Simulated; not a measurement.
# Co4Fe4, r2SCAN: a self-consistent calculation at fixed positions

Program: an electronic-structure code (development build), plane waves with its own PAW datasets. The cell is strained, with displaced atoms. It was generated, and needn't be a real material.

## Input

Lengths are in Å, energies in eV and positions fractional. Keys for the starting density, mixing and convergence are left out.

```yaml
crystal:
  lattice:
    - [2.857545, 2.857791, -2.829303]
    - [-2.780379, 2.920967, 2.969645]
    - [2.750452, 0.108754, 2.830964]
  atoms:
    - { symbol: Co, position: [0.99288, 0.998017, 0.981886] }
    - { symbol: Co, position: [0.501866, 0.507571, 0.996147] }
    - { symbol: Co, position: [0.741727, 0.256571, 0.503598] }
    - { symbol: Co, position: [0.257269, 0.755004, 0.485144] }
    - { symbol: Fe, position: [0.261805, 0.257267, 0.503301] }
    - { symbol: Fe, position: [0.750844, 0.756688, 0.484315] }
    - { symbol: Fe, position: [0.497745, 0.982953, 0.990901] }
    - { symbol: Fe, position: [0.008089, 0.509297, 0.991813] }
kpoints:
  mp_grid: { grid: [4, 4, 5], shift: [0.0, 0.0, 0.5] }
magnetization:
  spin_polarized: false
scf:
  occupations: { method: gaussian, width: 0.0137 }
  lower_state_search: "off"
hamiltonian:
  pseudopotentials: { kind: paw }
  xc: r2scan
basis:
  ecutwfc: 500
```

## Result

- Free energy: -38461.1312 eV per cell, -4807.6414 eV per atom (its zero depends on the PAW datasets)
- Energy extrapolated to zero smearing: -38461.1301 eV per cell
- Valence electrons: 132
- k-points at the start of the run: 42
- Spin: not polarised

Electrons near each atom are the smooth valence density's integral over a sphere (radii in Å: Co 1.39, Fe 1.40). The spheres may overlap, only waves up to 11 Å⁻¹ are summed, and the values aren't ionic charges.

| Atom | Electrons |
|---|---|
| Co 1 | 16.86 |
| Co 2 | 16.90 |
| Co 3 | 16.84 |
| Co 4 | 16.92 |
| Fe 5 | 15.88 |
| Fe 6 | 15.93 |
| Fe 7 | 15.94 |
| Fe 8 | 15.87 |

Long-wave Fourier components of the smooth valence density, as the integral over the cell of the density times exp(-iG·r), in electrons:

| h k l | d, Å | Re | Im |
|---|---|---|---|
| 0 1 0 | 4.730 | -0.24 | 3.20 |
| 1 0 0 | 4.666 | -2.43 | -0.02 |
| 1 -1 0 | 4.042 | 0.09 | 1.08 |
| 0 0 1 | 3.941 | 0.00 | 1.35 |
| 0 1 1 | 3.122 | 2.81 | 3.92 |
| 1 0 1 | 3.052 | 1.82 | 1.02 |
| 1 0 -1 | 2.971 | 2.04 | -1.13 |
| 0 1 -1 | 2.942 | -2.61 | 1.65 |
| 1 1 0 | 2.886 | 4.84 | 0.90 |
| 1 -1 -1 | 2.862 | 4.65 | 2.19 |
| 1 -1 1 | 2.783 | 4.66 | 3.14 |
| 1 -2 0 | 2.455 | 2.14 | 2.07 |
| 2 -1 0 | 2.428 | 0.89 | 0.38 |
| 1 1 1 | 2.391 | -0.10 | -0.61 |

This state isn't known to be the ground state. Spin polarisation was switched off, and a magnetic state may lie much lower.
